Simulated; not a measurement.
# CdPt4P2, r2SCAN: a self-consistent calculation at fixed positions

Program: an electronic-structure code (development build), plane waves with its own PAW datasets. The cell is a known structure type with other elements put in, then strained and with its atoms displaced. It was generated, and needn't be a real material.

## Input

Lengths are in Å, energies in eV and positions fractional. Keys for the starting density, mixing and convergence are left out.

```yaml
crystal:
  lattice:
    - [2.611148, 4.537336, -0.023875]
    - [-2.661019, 4.566129, -0.010074]
    - [-2.666247, 1.500605, 8.383626]
  atoms:
    - { symbol: Cd, position: [0.031982, 0.980622, 0.997363] }
    - { symbol: Pt, position: [0.379375, 0.210346, 0.175773] }
    - { symbol: Pt, position: [0.623477, 0.806518, 0.819356] }
    - { symbol: P, position: [0.091927, 0.798948, 0.279422] }
    - { symbol: P, position: [0.899818, 0.151214, 0.748265] }
    - { symbol: Pt, position: [0.215362, 0.614931, 0.630476] }
    - { symbol: Pt, position: [0.780647, 0.430162, 0.376736] }
kpoints:
  mp_grid: { grid: [4, 4, 2], shift: [0.0, 0.5, 0.5] }
magnetization:
  spin_polarized: false
scf:
  occupations: { method: gaussian, width: 0.0615 }
  lower_state_search: "off"
hamiltonian:
  pseudopotentials: { kind: paw }
  xc: r2scan
basis:
  ecutwfc: 500
```

## Result

- Free energy: -59921.2885 eV per cell, -8560.1841 eV per atom (its zero depends on the PAW datasets)
- Energy extrapolated to zero smearing: -59921.2772 eV per cell
- Valence electrons: 102
- k-points at the start of the run: 16
- Spin: not polarised

Electrons near each atom are the smooth valence density's integral over a sphere (radii in Å: Cd 1.40, Pt 1.40, P 1.39). The spheres may overlap, only waves up to 11 Å⁻¹ are summed, and the values aren't ionic charges.

| Atom | Electrons |
|---|---|
| Cd 1 | 19.02 |
| Pt 2 | 16.51 |
| Pt 3 | 16.54 |
| P 4 | 4.00 |
| P 5 | 4.38 |
| Pt 6 | 16.46 |
| Pt 7 | 16.45 |

Long-wave Fourier components of the smooth valence density, as its integral over the cell times exp(-iG·r), in electrons:

| h k l | d, Å | Re | Im |
|---|---|---|---|
| 0 0 1 | 8.382 | 9.09 | 1.15 |
| 0 1 1 | 4.510 | 6.02 | 2.53 |
| 1 1 0 | 4.484 | 6.92 | -0.14 |
| 1 0 0 | 4.462 | 6.33 | -2.84 |
| 0 1 0 | 4.306 | 3.92 | 5.20 |
| 1 0 -1 | 4.282 | 3.85 | -4.20 |
| 1 1 1 | 4.269 | -5.52 | 3.05 |
| 0 0 2 | 4.191 | -7.22 | 1.00 |
| 0 1 2 | 3.705 | 2.41 | 0.30 |
| 1 1 -1 | 3.700 | 2.06 | -1.65 |
| 1 0 1 | 3.666 | 2.10 | -2.81 |
| 0 1 -1 | 3.386 | 57.5 | -3.94 |
| 1 0 -2 | 3.384 | 57.3 | -3.73 |
| 1 1 2 | 3.362 | 53.9 | -5.22 |

This state isn't known to be the ground state.
